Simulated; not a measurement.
# W4O8, r2SCAN: a self-consistent calculation at fixed positions

Program: an electronic-structure code (development build), plane waves with its own PAW datasets. The cell is a slab in vacuum. It was generated, and needn't be a real material.

## Input

Lengths are in Å, energies in eV and positions fractional. Keys for the starting density, mixing and convergence are left out.

```yaml
crystal:
  lattice:
    - [7.528168, 0.0, 0.0]
    - [-2.08948, -5.279101, 0.0]
    - [0.0, 0.0, 19.12728069]
  atoms:
    - { symbol: W, position: [0.622035, 0.969481, 0.54258798] }
    - { symbol: W, position: [0.098034, 0.908068, 0.55450605] }
    - { symbol: W, position: [0.591444, 0.426371, 0.55235234] }
    - { symbol: W, position: [0.114007, 0.483332, 0.54993369] }
    - { symbol: O, position: [0.82417, 0.300909, 0.54969182] }
    - { symbol: O, position: [0.626866, 0.474492, 0.45778037] }
    - { symbol: O, position: [0.393659, 0.106729, 0.55560855] }
    - { symbol: O, position: [0.11535, 0.688374, 0.46846348] }
    - { symbol: O, position: [0.587717, 0.94558, 0.44439145] }
    - { symbol: O, position: [0.798119, 0.785397, 0.55072851] }
    - { symbol: O, position: [0.103163, 0.182345, 0.48486674] }
    - { symbol: O, position: [0.424199, 0.622558, 0.55062681] }
kpoints:
  mp_grid: { grid: [3, 4, 1], shift: [0.0, 0.5, 0.0] }
magnetization:
  spin_polarized: false
scf:
  occupations: { method: fermi_dirac, width: 0.09 }
  lower_state_search: "off"
hamiltonian:
  pseudopotentials: { kind: paw }
  xc: r2scan
efield:
  axis: 3
  dipole_correction: true
basis:
  ecutwfc: 500
```

## Result

- Free energy: -46128.0492 eV per cell, -3844.0041 eV per atom (its zero depends on the PAW datasets)
- Energy extrapolated to zero smearing: -46127.9478 eV per cell
- Valence electrons: 104
- k-points at the start of the run: 6
- Spin: not polarised

Electrons near each atom are the smooth valence density's integral over a sphere (radii in Å: W 1.40, O 0.95). The spheres may overlap, only waves up to 11 Å⁻¹ are summed, and the values aren't ionic charges.

| Atom | Electrons |
|---|---|
| W 1 | 13.02 |
| W 2 | 12.49 |
| W 3 | 13.22 |
| W 4 | 12.62 |
| O 5 | 5.81 |
| O 6 | 5.52 |
| O 7 | 5.82 |
| O 8 | 5.56 |
| O 9 | 5.46 |
| O 10 | 5.81 |
| O 11 | 5.58 |
| O 12 | 5.82 |

Long-wave Fourier components of the smooth valence density, as its integral over the cell times exp(-iG·r), in electrons:

| h k l | d, Å | Re | Im |
|---|---|---|---|
| 0 0 1 | 19.127 | -97.9 | 18.9 |
| 0 0 2 | 9.564 | 80.9 | -33.9 |
| 1 0 0 | 7.000 | -4.88 | 4.02 |
| 1 0 1 | 6.574 | 4.85 | -3.43 |
| 1 0 -1 | 6.574 | 4.08 | -4.18 |
| 0 0 3 | 6.376 | -57.1 | 42.5 |
| 1 0 2 | 5.649 | -3.60 | 2.70 |
| 1 0 -2 | 5.649 | -2.77 | 3.49 |
| 0 1 0 | 5.279 | -0.95 | 3.73 |
| 1 -1 0 | 5.243 | -4.12 | -2.55 |
| 0 1 1 | 5.089 | 0.97 | -4.03 |
| 0 1 -1 | 5.089 | 0.91 | -2.71 |
| 1 -1 1 | 5.057 | 5.64 | 2.19 |
| 1 -1 -1 | 5.057 | 1.98 | 2.05 |

This state isn't known to be the ground state.
